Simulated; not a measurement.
# Ge2Ag2Ba, a composed functional: a self-consistent calculation at fixed positions

Program: an electronic-structure code (development build), plane waves with its own PAW datasets. The cell is strained, with displaced atoms. It was generated, and needn't be a real material.

## Input

Lengths are in Å, energies in eV and positions fractional. Keys for the starting density, mixing and convergence are left out.

```yaml
crystal:
  lattice:
    - [0.034851, 4.459517, 0.048018]
    - [4.469862, 0.034851, 0.03612]
    - [2.210203, 2.191146, -5.573823]
  atoms:
    - { symbol: Ge, position: [0.39686, 0.372345, 0.248454] }
    - { symbol: Ge, position: [0.594372, 0.645741, 0.768867] }
    - { symbol: Ag, position: [0.733776, 0.246693, 0.510157] }
    - { symbol: Ag, position: [0.215299, 0.769598, 0.460045] }
    - { symbol: Ba, position: [0.007117, 0.009149, 0.979144] }
kpoints:
  mp_grid: { grid: [3, 3, 2], shift: [0, 0, 0] }
magnetization:
  spin_polarized: false
scf:
  occupations: { method: fermi_dirac }
hamiltonian:
  pseudopotentials: { kind: paw }
  xc: { exchange: pbe, correlation: pbe, exx: { coeff: 0.062 } }
basis:
  ecutwfc: 420
```

## Result

The hybrid ran on the mesh above. Its free energy and density were then corrected to a 4×4×3 mesh, by adding the change that a PBE run showed between the two meshes.

- Free energy: -29724.5764 eV per cell, -5944.9153 eV per atom (its zero depends on the PAW datasets)
- Valence electrons: 76
- k-points at the start of the run: 10
- Spin: not polarised

Electrons near each atom are the smooth valence density's integral over a sphere (radii in Å: Ge 1.40, Ag 1.40, Ba 1.40). The spheres may overlap, only waves up to 11 Å⁻¹ are summed, and the values aren't ionic charges.

| Atom | Electrons |
|---|---|
| Ge 1 | 13.00 |
| Ge 2 | 12.91 |
| Ag 3 | 18.17 |
| Ag 4 | 18.19 |
| Ba 5 | 7.41 |

Long-wave Fourier components of the smooth valence density, as its integral over the cell times exp(-iG·r), in electrons:

| h k l | d, Å | Re | Im |
|---|---|---|---|
| 0 0 1 | 5.614 | -24.3 | -2.24 |
| 0 1 0 | 4.174 | -7.10 | 0.42 |
| 1 0 0 | 4.173 | -11.2 | -0.47 |
| 0 1 1 | 4.131 | -9.88 | 2.50 |
| 1 0 1 | 4.115 | -15.1 | -0.79 |
| 1 1 1 | 3.181 | -1.88 | -6.81 |
| 1 -1 0 | 3.132 | -2.45 | -3.75 |
| 1 0 -1 | 2.896 | 15.5 | 0.42 |
| 0 1 -1 | 2.891 | 11.1 | 0.18 |
| 0 1 2 | 2.848 | 7.38 | -1.88 |
| 1 0 2 | 2.838 | 24.9 | 2.56 |
| 0 0 2 | 2.807 | 6.86 | 7.03 |
| 1 1 0 | 2.799 | 28.4 | 2.26 |
| 1 -1 -1 | 2.740 | 31.5 | 3.19 |

This state isn't known to be the ground state.
